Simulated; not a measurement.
# Si2NaI2, r2SCAN: a self-consistent calculation at fixed positions

Program: an electronic-structure code (development build), plane waves with its own PAW datasets. The cell is a known structure type with other elements put in, at an estimated volume. It was generated, and needn't be a real material.

## Input

Lengths are in Å, energies in eV and positions fractional. Keys for the starting density, mixing and convergence are left out.

```yaml
crystal:
  lattice:
    - [0.0, 4.811402, 0.0]
    - [4.811402, 0.0, 0.0]
    - [2.405701, 2.405701, -5.954705]
  atoms:
    - { symbol: Si, position: [0.384, 0.384, 0.232] }
    - { symbol: Si, position: [0.616, 0.616, 0.768] }
    - { symbol: Na, position: [0.0, 0.0, 0.0] }
    - { symbol: I, position: [0.75, 0.25, 0.5] }
    - { symbol: I, position: [0.25, 0.75, 0.5] }
kpoints:
  mp_grid: { grid: [4, 4, 3], shift: [0.0, 0.0, 0.0] }
magnetization:
  spin_polarized: false
scf:
  occupations: { method: cold, width: 0.0501 }
  lower_state_search: "off"
hamiltonian:
  pseudopotentials: { kind: paw }
  xc: r2scan
basis:
  ecutwfc: 500
```

## Result

- Free energy: -17819.0705 eV per cell, -3563.8141 eV per atom (its zero depends on the PAW datasets)
- Energy extrapolated to zero smearing: -17819.0708 eV per cell
- Valence electrons: 51
- k-points at the start of the run: 17
- Spin: not polarised

Electrons near each atom are the smooth valence density's integral over a sphere (radii in Å: Si 1.40, Na 1.40, I 1.40). The spheres may overlap, only waves up to 11 Å⁻¹ are summed, and the values aren't ionic charges.

| Atom | Electrons |
|---|---|
| Si 1 | 2.91 |
| Si 2 | 2.91 |
| Na 3 | 8.14 |
| I 4 | 15.15 |
| I 5 | 15.15 |

Long-wave Fourier components of the smooth valence density, as its integral over the cell times exp(-iG·r), in electrons:

| h k l | d, Å | Re | Im |
|---|---|---|---|
| 0 0 1 | 5.955 | -20.5 | 0.00 |
| 0 1 0 | 4.461 | 4.24 | 0.00 |
| 0 1 1 | 4.461 | 4.23 | 0.00 |
| 1 0 0 | 4.461 | 4.24 | 0.00 |
| 1 0 1 | 4.461 | 4.23 | 0.00 |
| 1 1 1 | 3.402 | -12.6 | 0.00 |
| 1 -1 0 | 3.402 | -12.7 | 0.00 |
| 0 1 2 | 3.062 | 7.84 | 0.00 |
| 0 1 -1 | 3.062 | 7.86 | 0.00 |
| 1 0 2 | 3.062 | 7.84 | 0.00 |
| 1 0 -1 | 3.062 | 7.86 | 0.00 |
| 0 0 2 | 2.977 | 24.9 | 0.00 |
| 1 1 0 | 2.954 | 26.7 | 0.00 |
| 1 1 2 | 2.954 | 26.7 | 0.00 |

This state isn't known to be the ground state.
